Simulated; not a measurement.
# Pd3Ca3Cl3, r2SCAN: a self-consistent calculation at fixed positions

Program: an electronic-structure code (development build), plane waves with its own PAW datasets. The cell is a known structure type with other elements put in, then strained and with its atoms displaced. It was generated, and needn't be a real material.

## Input

Lengths are in Å, energies in eV and positions fractional. Keys for the starting density, mixing and convergence are left out.

```yaml
crystal:
  lattice:
    - [7.614028, -0.03243, -0.054677]
    - [-3.835099, 6.646899, 0.116677]
    - [-0.027063, 0.05106, 3.801204]
  atoms:
    - { symbol: Pd, position: [0.330694, 0.644008, 0.947642] }
    - { symbol: Pd, position: [0.700425, 0.358176, 0.989885] }
    - { symbol: Ca, position: [0.58134, 0.971037, 0.522067] }
    - { symbol: Ca, position: [0.397471, 0.404571, 0.472277] }
    - { symbol: Ca, position: [0.976566, 0.566515, 0.573249] }
    - { symbol: Cl, position: [0.188476, 0.995122, 0.937956] }
    - { symbol: Cl, position: [0.745114, 0.763239, 0.047641] }
    - { symbol: Cl, position: [0.01048, 0.238536, 0.992515] }
    - { symbol: Pd, position: [0.981797, 0.98918, 0.46912] }
kpoints:
  mp_grid: { grid: [3, 3, 5], shift: [0.5, 0.0, 0.0] }
magnetization:
  spin_polarized: false
scf:
  occupations: { method: fermi_dirac }
  lower_state_search: "off"
hamiltonian:
  pseudopotentials: { kind: paw }
  xc: r2scan
basis:
  ecutwfc: 500
```

## Result

- Free energy: -29679.9455 eV per cell, -3297.7717 eV per atom (its zero depends on the PAW datasets)
- Energy extrapolated to zero smearing: -29679.8862 eV per cell
- Valence electrons: 105
- k-points at the start of the run: 23
- Spin: not polarised

Electrons near each atom are the smooth valence density's integral over a sphere (radii in Å: Pd 1.40, Ca 1.40, Cl 1.28). The spheres may overlap, only waves up to 11 Å⁻¹ are summed, and the values aren't ionic charges.

| Atom | Electrons |
|---|---|
| Pd 1 | 17.33 |
| Pd 2 | 17.32 |
| Ca 3 | 8.39 |
| Ca 4 | 8.40 |
| Ca 5 | 8.56 |
| Cl 6 | 6.33 |
| Cl 7 | 6.30 |
| Cl 8 | 6.28 |
| Pd 9 | 17.45 |

Long-wave Fourier components of the smooth valence density, as its integral over the cell times exp(-iG·r), in electrons:

| h k l | d, Å | Re | Im |
|---|---|---|---|
| 0 1 0 | 6.629 | -3.57 | 1.63 |
| 1 -1 0 | 6.626 | 4.71 | 4.38 |
| 1 0 0 | 6.579 | 5.60 | 3.46 |
| 1 -2 0 | 3.836 | 32.5 | 3.66 |
| 1 1 0 | 3.808 | 26.7 | 1.32 |
| 2 -1 0 | 3.807 | 29.5 | -11.7 |
| 0 0 1 | 3.800 | 7.36 | 6.10 |
| 0 1 1 | 3.336 | -22.4 | -6.07 |
| 1 -1 -1 | 3.333 | -14.5 | 8.69 |
| 0 2 0 | 3.314 | 14.8 | 5.43 |
| 2 -2 0 | 3.313 | 5.27 | 3.22 |
| 1 0 1 | 3.292 | -7.87 | -1.02 |
| 2 0 0 | 3.289 | 2.98 | 5.07 |
| 1 0 -1 | 3.289 | -16.3 | 1.16 |

This state isn't known to be the ground state.
